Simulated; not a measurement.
# Ca2C2O6, PBE: a self-consistent calculation at fixed positions

Program: an electronic-structure code (development build), plane waves with its own PAW datasets. The cell is strained, with displaced atoms. It was generated, and needn't be a real material.

## Input

Lengths are in Å, energies in eV and positions fractional. Keys for the starting density, mixing and convergence are left out.

```yaml
crystal:
  lattice:
    - [5.011159, -0.000471, 0.000316]
    - [-2.505988, 4.340631, 0.000123]
    - [-2.505356, 1.447404, 5.713567]
  atoms:
    - { symbol: Ca, position: [0.003218, 0.016957, 0.998759] }
    - { symbol: Ca, position: [0.505401, 0.519275, 0.501376] }
    - { symbol: C, position: [0.270272, 0.767332, 0.730071] }
    - { symbol: C, position: [0.734131, 0.234512, 0.264363] }
    - { symbol: O, position: [0.463006, 0.7122, 0.757189] }
    - { symbol: O, position: [0.232544, 0.973104, 0.747228] }
    - { symbol: O, position: [0.008607, 0.513345, 0.756836] }
    - { symbol: O, position: [0.498388, 0.231728, 0.229469] }
    - { symbol: O, position: [0.74973, 0.031059, 0.244133] }
    - { symbol: O, position: [0.982666, 0.474768, 0.242224] }
kpoints:
  mp_grid: { grid: [4, 4, 3], shift: [0.0, 0.0, 0.5] }
magnetization:
  spin_polarized: false
scf:
  occupations: { method: fermi_dirac }
  lower_state_search: "off"
hamiltonian:
  pseudopotentials: { kind: paw }
  xc: pbe
basis:
  ecutwfc: 420
```

## Result

- Free energy: -7540.3350 eV per cell, -754.0335 eV per atom (its zero depends on the PAW datasets)
- Energy extrapolated to zero smearing: -7540.3350 eV per cell
- Valence electrons: 64
- k-points at the start of the run: 26
- Spin: not polarised

Electrons near each atom are the smooth valence density's integral over a sphere (radii in Å: Ca 1.40, C 1.06, O 0.95). The spheres may overlap, only waves up to 11 Å⁻¹ are summed, and the values aren't ionic charges.

| Atom | Electrons |
|---|---|
| Ca 1 | 8.46 |
| Ca 2 | 8.43 |
| C 3 | 7.49 |
| C 4 | 7.92 |
| O 5 | 6.39 |
| O 6 | 6.15 |
| O 7 | 6.00 |
| O 8 | 6.32 |
| O 9 | 6.32 |
| O 10 | 6.08 |

Long-wave Fourier components of the smooth valence density, as the integral over the cell of the density times exp(-iG·r), in electrons:

| h k l | d, Å | Re | Im |
|---|---|---|---|
| 0 0 1 | 5.714 | 0.95 | 0.13 |
| 0 1 0 | 4.207 | -0.28 | -0.59 |
| 1 -1 -1 | 4.207 | -0.43 | -1.56 |
| 1 0 0 | 4.207 | 0.26 | -0.84 |
| 0 1 1 | 3.872 | -5.07 | -3.95 |
| 1 -1 0 | 3.872 | -3.76 | 1.22 |
| 1 0 -1 | 3.871 | -4.06 | -0.71 |
| 1 0 1 | 3.049 | 25.9 | 0.55 |
| 1 -1 -2 | 3.049 | 27.5 | 0.41 |
| 0 1 -1 | 3.049 | 26.7 | -0.17 |
| 0 0 2 | 2.857 | -19.4 | -1.42 |
| 0 1 2 | 2.690 | -0.62 | 0.05 |
| 1 -1 1 | 2.690 | 0.15 | 0.97 |
| 1 0 -2 | 2.690 | 0.25 | -0.10 |

This state isn't known to be the ground state.
